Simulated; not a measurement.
# W3Hf2, PBE: a self-consistent calculation at fixed positions

Program: an electronic-structure code (development build), plane waves with its own PAW datasets. The cell is a crystal's, with a point defect. It was generated, and needn't be a real material.

## Input

Lengths are in Å, energies in eV and positions fractional. Keys for the starting density, mixing and convergence are left out.

```yaml
crystal:
  lattice:
    - [-0.142497, 3.864848, 3.818754]
    - [3.726547, -0.171446, 3.847704]
    - [3.590639, 3.757889, -0.035537]
  atoms:
    - { symbol: W, position: [0.615395, 0.61815, 0.629994] }
    - { symbol: W, position: [0.622229, 0.630895, 0.126561] }
    - { symbol: W, position: [0.653526, 0.10212, 0.644841] }
    - { symbol: Hf, position: [0.019777, 0.980769, 0.005598] }
    - { symbol: Hf, position: [0.261956, 0.248673, 0.239458] }
kpoints:
  mp_grid: { grid: [4, 4, 4], shift: [0.5, 0.0, 0.0] }
magnetization:
  spin_polarized: false
scf:
  occupations: { method: fermi_dirac }
  lower_state_search: "off"
hamiltonian:
  pseudopotentials: { kind: paw }
  xc: pbe
basis:
  ecutwfc: 420
```

## Result

- Free energy: -62593.9599 eV per cell, -12518.7920 eV per atom (its zero depends on the PAW datasets)
- Energy extrapolated to zero smearing: -62593.8406 eV per cell
- Valence electrons: 94
- k-points at the start of the run: 32
- Spin: not polarised

Electrons near each atom are the smooth valence density's integral over a sphere (radii in Å: W 1.40, Hf 1.40). The spheres may overlap, only waves up to 11 Å⁻¹ are summed, and the values aren't ionic charges.

| Atom | Electrons |
|---|---|
| W 1 | 12.52 |
| W 2 | 12.48 |
| W 3 | 12.45 |
| Hf 4 | 23.82 |
| Hf 5 | 23.82 |

Long-wave Fourier components of the smooth valence density, as its integral over the cell times exp(-iG·r), in electrons:

| h k l | d, Å | Re | Im |
|---|---|---|---|
| 0 1 0 | 4.543 | 14.9 | -10.3 |
| 1 0 0 | 4.500 | -1.54 | -1.35 |
| 0 0 1 | 4.331 | 16.3 | -13.5 |
| 1 1 1 | 4.279 | 11.9 | 14.9 |
| 1 0 1 | 3.889 | -2.89 | -11.9 |
| 1 1 0 | 3.851 | 1.14 | -7.93 |
| 0 1 1 | 3.723 | 0.38 | 9.17 |
| 1 -1 0 | 2.793 | 39.3 | -2.76 |
| 0 1 -1 | 2.759 | 26.2 | 0.56 |
| 2 1 1 | 2.713 | 38.0 | -6.90 |
| 1 0 -1 | 2.680 | 37.9 | -3.60 |
| 1 2 1 | 2.673 | 25.7 | 0.41 |
| 1 1 2 | 2.596 | 25.0 | -1.87 |
| 1 -1 1 | 2.394 | 15.8 | -23.4 |

This state isn't known to be the ground state.
